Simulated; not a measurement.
# I6LaBa2Re, r2SCAN: a self-consistent calculation at fixed positions

Program: an electronic-structure code (development build), plane waves with its own PAW datasets. The cell is a known structure type with other elements put in, at an estimated volume. It was generated, and needn't be a real material.

## Input

Lengths are in Å, energies in eV and positions fractional. Keys for the starting density, mixing and convergence are left out.

```yaml
crystal:
  lattice:
    - [0.0, 5.641513, 5.641513]
    - [5.641513, 0.0, 5.641513]
    - [5.641513, 5.641513, 0.0]
  atoms:
    - { symbol: I, position: [0.75, 0.25, 0.25] }
    - { symbol: I, position: [0.25, 0.75, 0.25] }
    - { symbol: I, position: [0.25, 0.75, 0.75] }
    - { symbol: I, position: [0.75, 0.25, 0.75] }
    - { symbol: I, position: [0.25, 0.25, 0.75] }
    - { symbol: I, position: [0.75, 0.75, 0.25] }
    - { symbol: La, position: [0.5, 0.5, 0.5] }
    - { symbol: Ba, position: [0.25, 0.25, 0.25] }
    - { symbol: Ba, position: [0.75, 0.75, 0.75] }
    - { symbol: Re, position: [0.0, 0.0, 0.0] }
kpoints:
  mp_grid: { grid: [3, 3, 3], shift: [0.0, 0.0, 0.0] }
magnetization:
  spin_polarized: false
scf:
  occupations: { method: fermi_dirac }
  lower_state_search: "off"
hamiltonian:
  pseudopotentials: { kind: paw }
  xc: r2scan
basis:
  ecutwfc: 500
```

## Result

- Free energy: -74248.1796 eV per cell, -7424.8180 eV per atom (its zero depends on the PAW datasets)
- Energy extrapolated to zero smearing: -74248.0222 eV per cell
- Valence electrons: 148
- k-points at the start of the run: 4
- Spin: not polarised

Electrons near each atom are the smooth valence density's integral over a sphere (radii in Å: I 1.40, La 1.40, Ba 1.40, Re 1.40). The spheres may overlap, only waves up to 11 Å⁻¹ are summed, and the values aren't ionic charges.

| Atom | Electrons |
|---|---|
| I 1 | 15.23 |
| I 2 | 15.23 |
| I 3 | 15.23 |
| I 4 | 15.23 |
| I 5 | 15.23 |
| I 6 | 15.23 |
| La 7 | 8.63 |
| Ba 8 | 7.29 |
| Ba 9 | 7.29 |
| Re 10 | 13.54 |

Long-wave Fourier components of the smooth valence density, as its integral over the cell times exp(-iG·r), in electrons:

| h k l | d, Å | Re | Im |
|---|---|---|---|
| 0 0 1 | 6.514 | 4.52 | 0.00 |
| 0 1 0 | 6.514 | 4.52 | 0.00 |
| 1 0 0 | 6.514 | 4.52 | 0.00 |
| 1 1 1 | 6.514 | 4.52 | 0.00 |
| 0 1 1 | 5.641 | 35.7 | 0.00 |
| 1 0 1 | 5.641 | 35.7 | 0.00 |
| 1 1 0 | 5.641 | 35.7 | 0.00 |
| 1 2 1 | 3.989 | 1.81 | 0.00 |
| 2 1 1 | 3.989 | 1.81 | 0.00 |
| 0 1 -1 | 3.989 | 1.81 | 0.00 |
| 1 0 -1 | 3.989 | 1.81 | 0.00 |
| 1 1 2 | 3.989 | 1.81 | 0.00 |
| 1 -1 0 | 3.989 | 1.81 | 0.00 |
| 0 1 2 | 3.402 | 4.51 | 0.00 |

This state isn't known to be the ground state.
